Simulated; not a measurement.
# RuSr2As6, PBE: a self-consistent calculation at fixed positions

Program: an electronic-structure code (development build), plane waves with its own PAW datasets. The cell is a known structure type with other elements put in, at an estimated volume. It was generated, and needn't be a real material.

## Input

Lengths are in Å, energies in eV and positions fractional. Keys for the starting density, mixing and convergence are left out.

```yaml
crystal:
  lattice:
    - [0.0, 4.627862, 4.627862]
    - [4.627862, 0.0, 4.627862]
    - [4.627862, 4.627862, 0.0]
  atoms:
    - { symbol: Ru, position: [0.0, 0.0, 0.0] }
    - { symbol: Sr, position: [0.25, 0.25, 0.25] }
    - { symbol: Sr, position: [0.75, 0.75, 0.75] }
    - { symbol: As, position: [0.777, 0.223, 0.223] }
    - { symbol: As, position: [0.223, 0.777, 0.223] }
    - { symbol: As, position: [0.223, 0.777, 0.777] }
    - { symbol: As, position: [0.777, 0.223, 0.777] }
    - { symbol: As, position: [0.223, 0.223, 0.777] }
    - { symbol: As, position: [0.777, 0.777, 0.223] }
kpoints:
  mp_grid: { grid: [4, 4, 4], shift: [0.0, 0.0, 0.0] }
magnetization:
  spin_polarized: false
scf:
  occupations: { method: fermi_dirac, width: 0.0221 }
  lower_state_search: "off"
hamiltonian:
  pseudopotentials: { kind: paw }
  xc: pbe
basis:
  ecutwfc: 420
```

## Result

- Free energy: -42096.4148 eV per cell, -4677.3794 eV per atom (its zero depends on the PAW datasets)
- Energy extrapolated to zero smearing: -42096.3993 eV per cell
- Valence electrons: 126
- k-points at the start of the run: 8
- Spin: not polarised

Electrons near each atom are the smooth valence density's integral over a sphere (radii in Å: Ru 1.40, Sr 1.40, As 1.40). The spheres may overlap, only waves up to 11 Å⁻¹ are summed, and the values aren't ionic charges.

| Atom | Electrons |
|---|---|
| Ru 1 | 17.79 |
| Sr 2 | 8.08 |
| Sr 3 | 8.08 |
| As 4 | 14.48 |
| As 5 | 14.48 |
| As 6 | 14.48 |
| As 7 | 14.48 |
| As 8 | 14.48 |
| As 9 | 14.48 |

Long-wave Fourier components of the smooth valence density, as its integral over the cell times exp(-iG·r), in electrons:

| h k l | d, Å | Re | Im |
|---|---|---|---|
| 0 0 1 | 5.344 | 26.6 | 0.00 |
| 0 1 0 | 5.344 | 26.6 | 0.00 |
| 1 0 0 | 5.344 | 26.6 | 0.00 |
| 1 1 1 | 5.344 | 26.6 | 0.00 |
| 0 1 1 | 4.628 | 25.4 | 0.00 |
| 1 0 1 | 4.628 | 25.4 | 0.00 |
| 1 1 0 | 4.628 | 25.4 | 0.00 |
| 0 1 -1 | 3.272 | 1.81 | 0.00 |
| 1 0 -1 | 3.272 | 1.81 | 0.00 |
| 1 1 2 | 3.272 | 1.81 | 0.00 |
| 1 -1 0 | 3.272 | 1.81 | 0.00 |
| 1 2 1 | 3.272 | 1.81 | 0.00 |
| 2 1 1 | 3.272 | 1.81 | 0.00 |
| 0 1 2 | 2.791 | 6.33 | 0.00 |

This state isn't known to be the ground state.
